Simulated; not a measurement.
# Zn2Mg4O8, a composed functional: a self-consistent calculation at fixed positions

Program: an electronic-structure code (development build), plane waves with its own PAW datasets. The cell is a known structure type with other elements put in, then strained and with its atoms displaced. It was generated, and needn't be a real material.

## Input

Lengths are in Å, energies in eV and positions fractional. Keys for the starting density, mixing and convergence are left out.

```yaml
crystal:
  lattice:
    - [-0.000177, 4.379872, 4.364825]
    - [4.312698, 0.017609, 4.34704]
    - [4.298052, 4.347441, 0.032255]
  atoms:
    - { symbol: Zn, position: [0.996868, 0.997744, 0.005717] }
    - { symbol: Zn, position: [0.247922, 0.25936, 0.246509] }
    - { symbol: Mg, position: [0.622449, 0.636679, 0.625629] }
    - { symbol: Mg, position: [0.127964, 0.615259, 0.627527] }
    - { symbol: Mg, position: [0.638059, 0.627016, 0.107778] }
    - { symbol: Mg, position: [0.623421, 0.122714, 0.630634] }
    - { symbol: O, position: [0.377475, 0.384607, 0.37953] }
    - { symbol: O, position: [0.397931, 0.864382, 0.865208] }
    - { symbol: O, position: [0.380333, 0.395955, 0.859371] }
    - { symbol: O, position: [0.869223, 0.392583, 0.874143] }
    - { symbol: O, position: [0.858012, 0.38143, 0.368968] }
    - { symbol: O, position: [0.880467, 0.8668, 0.864678] }
    - { symbol: O, position: [0.371975, 0.869872, 0.375266] }
    - { symbol: O, position: [0.876844, 0.883578, 0.376517] }
kpoints:
  mp_grid: { grid: [4, 4, 4], shift: [0.5, 0.5, 0.5] }
magnetization:
  spin_polarized: false
scf:
  occupations: { method: fermi_dirac }
  lower_state_search: "off"
hamiltonian:
  pseudopotentials: { kind: paw }
  xc: { exchange: r2scan, correlation: pbesol }
basis:
  ecutwfc: 500
```

## Result

- Free energy: -18937.8511 eV per cell, -1352.7036 eV per atom (its zero depends on the PAW datasets)
- Energy extrapolated to zero smearing: -18937.5998 eV per cell
- Valence electrons: 112
- k-points at the start of the run: 32
- Spin: not polarised

Electrons near each atom are the smooth valence density's integral over a sphere (radii in Å: Zn 1.40, Mg 1.40, O 0.95). The spheres may overlap, only waves up to 11 Å⁻¹ are summed, and the values aren't ionic charges.

| Atom | Electrons |
|---|---|
| Zn 1 | 11.88 |
| Zn 2 | 11.83 |
| Mg 3 | 9.44 |
| Mg 4 | 9.49 |
| Mg 5 | 9.55 |
| Mg 6 | 9.40 |
| O 7 | 5.64 |
| O 8 | 5.67 |
| O 9 | 5.66 |
| O 10 | 5.67 |
| O 11 | 5.63 |
| O 12 | 5.66 |
| O 13 | 5.61 |
| O 14 | 5.66 |

Long-wave Fourier components of the smooth valence density, as its integral over the cell times exp(-iG·r), in electrons:

| h k l | d, Å | Re | Im |
|---|---|---|---|
| 1 0 0 | 5.023 | -2.43 | 3.24 |
| 1 1 1 | 5.022 | -2.66 | -4.07 |
| 0 1 0 | 4.996 | -3.78 | 3.89 |
| 0 0 1 | 4.973 | -1.49 | 3.31 |
| 1 0 1 | 4.355 | 0.28 | -0.42 |
| 1 1 0 | 4.340 | -0.39 | 0.76 |
| 0 1 1 | 4.305 | -2.62 | 0.10 |
| 2 1 1 | 3.092 | 17.0 | -0.77 |
| 1 -1 0 | 3.067 | 16.9 | 1.54 |
| 1 2 1 | 3.062 | 16.9 | 0.61 |
| 1 1 2 | 3.056 | 16.9 | -0.03 |
| 0 1 -1 | 3.056 | 16.9 | 1.42 |
| 1 0 -1 | 3.051 | 17.0 | 3.35 |
| 2 0 1 | 2.632 | 17.6 | 18.3 |

This state isn't known to be the ground state.
